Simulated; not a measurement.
# Ni2Y2In4, a composed functional: a self-consistent calculation at fixed positions

Program: an electronic-structure code (development build), plane waves with its own PAW datasets. The cell is strained, with displaced atoms. It was generated, and needn't be a real material.

## Input

Lengths are in Å, energies in eV and positions fractional. Keys for the starting density, mixing and convergence are left out.

```yaml
crystal:
  lattice:
    - [4.209194, -6.0e-06, 0.029787]
    - [2.104604, -5.080377, 0.008014]
    - [-0.05039, -0.009639, -7.077597]
  atoms:
    - { symbol: Ni, position: [0.831085, 0.3929, 0.768984] }
    - { symbol: Ni, position: [0.253238, 0.528587, 0.252354] }
    - { symbol: "Y", position: [0.056368, 0.875097, 0.749668] }
    - { symbol: "Y", position: [0.91921, 0.115653, 0.274698] }
    - { symbol: In, position: [0.349383, 0.253775, 0.940427] }
    - { symbol: In, position: [0.649083, 0.678511, 0.438735] }
    - { symbol: In, position: [0.676265, 0.703604, 0.0637] }
    - { symbol: In, position: [0.313999, 0.295843, 0.538151] }
kpoints:
  mp_grid: { grid: [3, 2, 2], shift: [0, 0, 0] }
magnetization:
  spin_polarized: false
scf:
  occupations: { method: gaussian, width: 0.0384 }
hamiltonian:
  pseudopotentials: { kind: paw }
  xc: { exchange: pbe, correlation: pbe, exx: { coeff: 0.082 } }
basis:
  ecutwfc: 420
```

## Result

The hybrid ran on the mesh above. Its free energy and density were then corrected to a 5×4×3 mesh, by adding the change that a PBE run showed between the two meshes.

- Free energy: -41774.6320 eV per cell, -5221.8290 eV per atom (its zero depends on the PAW datasets)
- Valence electrons: 110
- k-points at the start of the run: 8
- Spin: not polarised

Electrons near each atom are the smooth valence density's integral over a sphere (radii in Å: Ni 1.38, Y 1.40, In 1.40). The spheres may overlap, only waves up to 11 Å⁻¹ are summed, and the values aren't ionic charges.

| Atom | Electrons |
|---|---|
| Ni 1 | 17.92 |
| Ni 2 | 18.00 |
| Y 3 | 8.92 |
| Y 4 | 8.96 |
| In 5 | 11.78 |
| In 6 | 11.79 |
| In 7 | 11.76 |
| In 8 | 11.85 |

Long-wave Fourier components of the smooth valence density, as its integral over the cell times exp(-iG·r), in electrons:

| h k l | d, Å | Re | Im |
|---|---|---|---|
| 0 0 1 | 7.077 | -0.22 | -1.91 |
| 0 1 0 | 5.080 | -27.7 | -7.97 |
| 0 1 1 | 4.132 | 16.7 | 4.90 |
| 0 1 -1 | 4.122 | -13.4 | -4.91 |
| 1 1 0 | 3.889 | -7.20 | -1.76 |
| 1 0 0 | 3.888 | 0.81 | -1.25 |
| 0 0 2 | 3.538 | -14.9 | 7.54 |
| 1 0 -1 | 3.428 | 12.1 | -5.47 |
| 1 1 -1 | 3.425 | -19.1 | 0.42 |
| 1 1 1 | 3.391 | 14.0 | -1.62 |
| 1 0 1 | 3.388 | -12.5 | 11.6 |
| 0 1 2 | 2.907 | 15.8 | 1.83 |
| 0 1 -2 | 2.900 | 5.43 | 5.07 |
| 1 2 0 | 2.639 | 12.1 | 2.61 |

This state isn't known to be the ground state.
